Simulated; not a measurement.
# K2F6Cu2, r2SCAN: a self-consistent calculation at fixed positions

Program: an electronic-structure code (development build), plane waves with its own PAW datasets. The cell matches entry 1533536 of the Crystallography Open Database, at 0.999 times its volume per atom.

## Input

Lengths are in Å, energies in eV and positions fractional. Keys for the starting density, mixing and convergence are left out.

```yaml
crystal:
  lattice:
    - [-2.930289, 2.930289, 3.921678]
    - [2.930289, -2.930289, 3.921678]
    - [2.930289, 2.930289, -3.921678]
  atoms:
    - { symbol: K, position: [0.0, 0.0, 0.0] }
    - { symbol: K, position: [0.5, 0.5, 0.0] }
    - { symbol: F, position: [0.72768, 0.22768, 0.95536] }
    - { symbol: F, position: [0.22768, 0.27232, 0.5] }
    - { symbol: F, position: [0.27232, 0.77232, 0.04464] }
    - { symbol: F, position: [0.77232, 0.72768, 0.5] }
    - { symbol: Cu, position: [0.5, 0.0, 0.5] }
    - { symbol: Cu, position: [0.0, 0.5, 0.5] }
    - { symbol: F, position: [0.75, 0.25, 0.5] }
    - { symbol: F, position: [0.25, 0.75, 0.5] }
kpoints:
  mp_grid: { grid: [4, 4, 4], shift: [0.0, 0.0, 0.0] }
magnetization:
  spin_polarized: false
scf:
  occupations: { method: fermi_dirac }
  lower_state_search: "off"
hamiltonian:
  pseudopotentials: { kind: paw }
  xc: r2scan
basis:
  ecutwfc: 500
```

## Result

- Free energy: -21204.9714 eV per cell, -2120.4971 eV per atom (its zero depends on the PAW datasets)
- Energy extrapolated to zero smearing: -21204.9301 eV per cell
- Valence electrons: 98
- k-points at the start of the run: 13
- Spin: not polarised

Electrons near each atom are the smooth valence density's integral over a sphere (radii in Å: K 1.40, F 0.96, Cu 1.40). The spheres may overlap, only waves up to 11 Å⁻¹ are summed, and the values aren't ionic charges.

| Atom | Electrons |
|---|---|
| K 1 | 8.54 |
| K 2 | 8.54 |
| F 3 | 6.82 |
| F 4 | 6.82 |
| F 5 | 6.82 |
| F 6 | 6.82 |
| Cu 7 | 18.94 |
| Cu 8 | 18.94 |
| F 9 | 6.71 |
| F 10 | 6.71 |

Long-wave Fourier components of the smooth valence density, as its integral over the cell times exp(-iG·r), in electrons:

| h k l | d, Å | Re | Im |
|---|---|---|---|
| 0 0 1 | 4.144 | -32.3 | 0.00 |
| 1 -1 0 | 4.144 | -32.3 | 0.00 |
| 1 1 -1 | 3.922 | 56.6 | 0.00 |
| 1 -1 1 | 2.930 | 28.3 | 0.00 |
| 1 -1 -1 | 2.930 | 28.3 | 0.00 |
| 0 2 -1 | 2.848 | -8.05 | 0.00 |
| 1 1 0 | 2.848 | -8.05 | 0.00 |
| 1 1 -2 | 2.848 | -8.05 | 0.00 |
| 2 0 -1 | 2.848 | -8.05 | 0.00 |
| 1 0 1 | 2.486 | -5.36 | 0.00 |
| 0 1 1 | 2.486 | 5.36 | 0.00 |
| 0 1 -2 | 2.486 | -5.36 | 0.00 |
| 1 -2 0 | 2.486 | -5.36 | 0.00 |
| 1 -2 1 | 2.486 | 5.36 | 0.00 |

This state isn't known to be the ground state.
